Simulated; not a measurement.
# Br4Rb2I2Pd, PBE: a self-consistent calculation at fixed positions

Program: an electronic-structure code (development build), plane waves with its own PAW datasets. The cell is strained, with displaced atoms. It was generated, and needn't be a real material.

## Input

Lengths are in Å, energies in eV and positions fractional. Keys for the starting density, mixing and convergence are left out.

```yaml
crystal:
  lattice:
    - [-4.168615, 4.089465, 4.37892]
    - [4.184359, -4.071383, 4.376741]
    - [4.223826, 4.126594, -4.362066]
  atoms:
    - { symbol: Br, position: [0.199035, 0.1999, 0.391609] }
    - { symbol: Br, position: [0.186069, 0.779987, 0.992369] }
    - { symbol: Br, position: [0.797532, 0.811978, 0.586756] }
    - { symbol: Br, position: [0.795428, 0.216375, 0.992075] }
    - { symbol: Rb, position: [0.239167, 0.740704, 0.505103] }
    - { symbol: Rb, position: [0.764247, 0.232663, 0.501038] }
    - { symbol: I, position: [0.359407, 0.337115, 0.965292] }
    - { symbol: I, position: [0.636383, 0.650742, 0.985116] }
    - { symbol: Pd, position: [0.99872, 0.990033, 0.017768] }
kpoints:
  mp_grid: { grid: [3, 3, 3], shift: [0.5, 0.0, 0.5] }
magnetization:
  spin_polarized: false
scf:
  occupations: { method: fermi_dirac }
  lower_state_search: "off"
hamiltonian:
  pseudopotentials: { kind: paw }
  xc: pbe
basis:
  ecutwfc: 420
```

## Result

- Free energy: -39673.1356 eV per cell, -4408.1262 eV per atom (its zero depends on the PAW datasets)
- Energy extrapolated to zero smearing: -39673.1351 eV per cell
- Valence electrons: 98
- k-points at the start of the run: 14
- Spin: not polarised

Electrons near each atom are the smooth valence density's integral over a sphere (radii in Å: Br 1.40, Rb 1.40, I 1.40, Pd 1.40). The spheres may overlap, only waves up to 11 Å⁻¹ are summed, and the values aren't ionic charges.

| Atom | Electrons |
|---|---|
| Br 1 | 6.28 |
| Br 2 | 6.18 |
| Br 3 | 6.08 |
| Br 4 | 6.09 |
| Rb 5 | 7.43 |
| Rb 6 | 7.44 |
| I 7 | 15.16 |
| I 8 | 15.16 |
| Pd 9 | 17.54 |

Long-wave Fourier components of the smooth valence density, as its integral over the cell times exp(-iG·r), in electrons:

| h k l | d, Å | Re | Im |
|---|---|---|---|
| 0 1 0 | 6.075 | 6.26 | 0.29 |
| 1 0 -1 | 6.054 | 1.73 | 4.58 |
| 1 0 0 | 6.003 | 5.43 | 0.17 |
| 0 1 -1 | 5.979 | 3.08 | 4.35 |
| 0 0 1 | 5.915 | 32.5 | 2.94 |
| 1 -1 0 | 5.837 | 32.4 | -0.17 |
| 1 1 -1 | 4.378 | 14.9 | 1.46 |
| 1 -1 -1 | 4.204 | 35.1 | -4.37 |
| 1 -1 1 | 4.108 | 34.8 | -1.91 |
| 1 1 0 | 3.528 | 17.8 | 1.96 |
| 1 1 -2 | 3.510 | 19.7 | 6.61 |
| 2 0 -1 | 3.503 | 21.7 | 1.23 |
| 0 2 -1 | 3.502 | 15.0 | 4.65 |
| 0 1 1 | 3.463 | -3.22 | -2.90 |

This state isn't known to be the ground state.
